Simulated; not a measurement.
# F11NaHf2Au, r2SCAN: a self-consistent calculation at fixed positions

Program: an electronic-structure code (development build), plane waves with its own PAW datasets. The cell is a known structure type with other elements put in, at an estimated volume. It was generated, and needn't be a real material.

## Input

Lengths are in Å, energies in eV and positions fractional. Keys for the starting density, mixing and convergence are left out.

```yaml
crystal:
  lattice:
    - [7.867401, 0.0, 0.0]
    - [-0.662034, 5.704344, 0.0]
    - [-2.161052, -1.89808, 5.123472]
  atoms:
    - { symbol: F, position: [0.3462, 0.7313, 0.6012] }
    - { symbol: F, position: [0.6538, 0.2687, 0.3988] }
    - { symbol: F, position: [0.0108, 0.3366, 0.3448] }
    - { symbol: F, position: [0.9892, 0.6634, 0.6552] }
    - { symbol: Na, position: [0.0, 0.0, 0.0] }
    - { symbol: F, position: [0.5, 0.5, 0.0] }
    - { symbol: F, position: [0.3136, 0.222, 0.519] }
    - { symbol: F, position: [0.6864, 0.778, 0.481] }
    - { symbol: Hf, position: [0.2311, 0.5042, 0.7359] }
    - { symbol: Hf, position: [0.7689, 0.4958, 0.2641] }
    - { symbol: F, position: [0.1106, 0.2627, 0.8416] }
    - { symbol: F, position: [0.8894, 0.7373, 0.1584] }
    - { symbol: F, position: [0.7144, 0.204, 0.9431] }
    - { symbol: F, position: [0.2856, 0.796, 0.0569] }
    - { symbol: Au, position: [0.5, 0.0, 0.5] }
kpoints:
  mp_grid: { grid: [3, 4, 4], shift: [0.0, 0.0, 0.5] }
magnetization:
  spin_polarized: false
scf:
  occupations: { method: gaussian, width: 0.1941 }
  lower_state_search: "off"
hamiltonian:
  pseudopotentials: { kind: paw }
  xc: r2scan
total_charge: 1
basis:
  ecutwfc: 500
```

## Result

- Free energy: -55046.5424 eV per cell, -3669.7695 eV per atom (its zero depends on the PAW datasets)
- Energy extrapolated to zero smearing: -55046.5064 eV per cell
- Valence electrons: 156
- k-points at the start of the run: 24
- Spin: not polarised

Electrons near each atom are the smooth valence density's integral over a sphere (radii in Å: F 0.96, Na 1.40, Hf 1.40, Au 1.40). The spheres may overlap, only waves up to 11 Å⁻¹ are summed, and the values aren't ionic charges.

| Atom | Electrons |
|---|---|
| F 1 | 6.73 |
| F 2 | 6.73 |
| F 3 | 6.77 |
| F 4 | 6.77 |
| Na 5 | 8.29 |
| F 6 | 6.78 |
| F 7 | 6.71 |
| F 8 | 6.71 |
| Hf 9 | 24.23 |
| Hf 10 | 24.23 |
| F 11 | 6.75 |
| F 12 | 6.75 |
| F 13 | 6.73 |
| F 14 | 6.73 |
| Au 15 | 17.38 |

Long-wave Fourier components of the smooth valence density, as its integral over the cell times exp(-iG·r), in electrons:

| h k l | d, Å | Re | Im |
|---|---|---|---|
| 1 0 0 | 7.095 | -1.76 | 0.00 |
| 1 0 -1 | 5.353 | -30.2 | 0.00 |
| 0 1 0 | 5.349 | -30.3 | 0.00 |
| 0 0 1 | 5.123 | -16.1 | 0.00 |
| 1 -1 0 | 4.881 | -17.5 | 0.00 |
| 0 1 -1 | 4.579 | -3.21 | 0.00 |
| 1 1 -1 | 4.176 | 80.8 | 0.00 |
| 1 1 0 | 3.845 | -9.83 | 0.00 |
| 2 0 -1 | 3.742 | -12.8 | 0.00 |
| 1 -1 1 | 3.586 | -21.4 | 0.00 |
| 2 0 0 | 3.548 | -19.8 | 0.00 |
| 1 0 1 | 3.513 | 65.2 | 0.00 |
| 1 -1 -1 | 3.485 | 59.7 | 0.00 |
| 2 -1 0 | 3.357 | 59.4 | 0.00 |

This state isn't known to be the ground state.
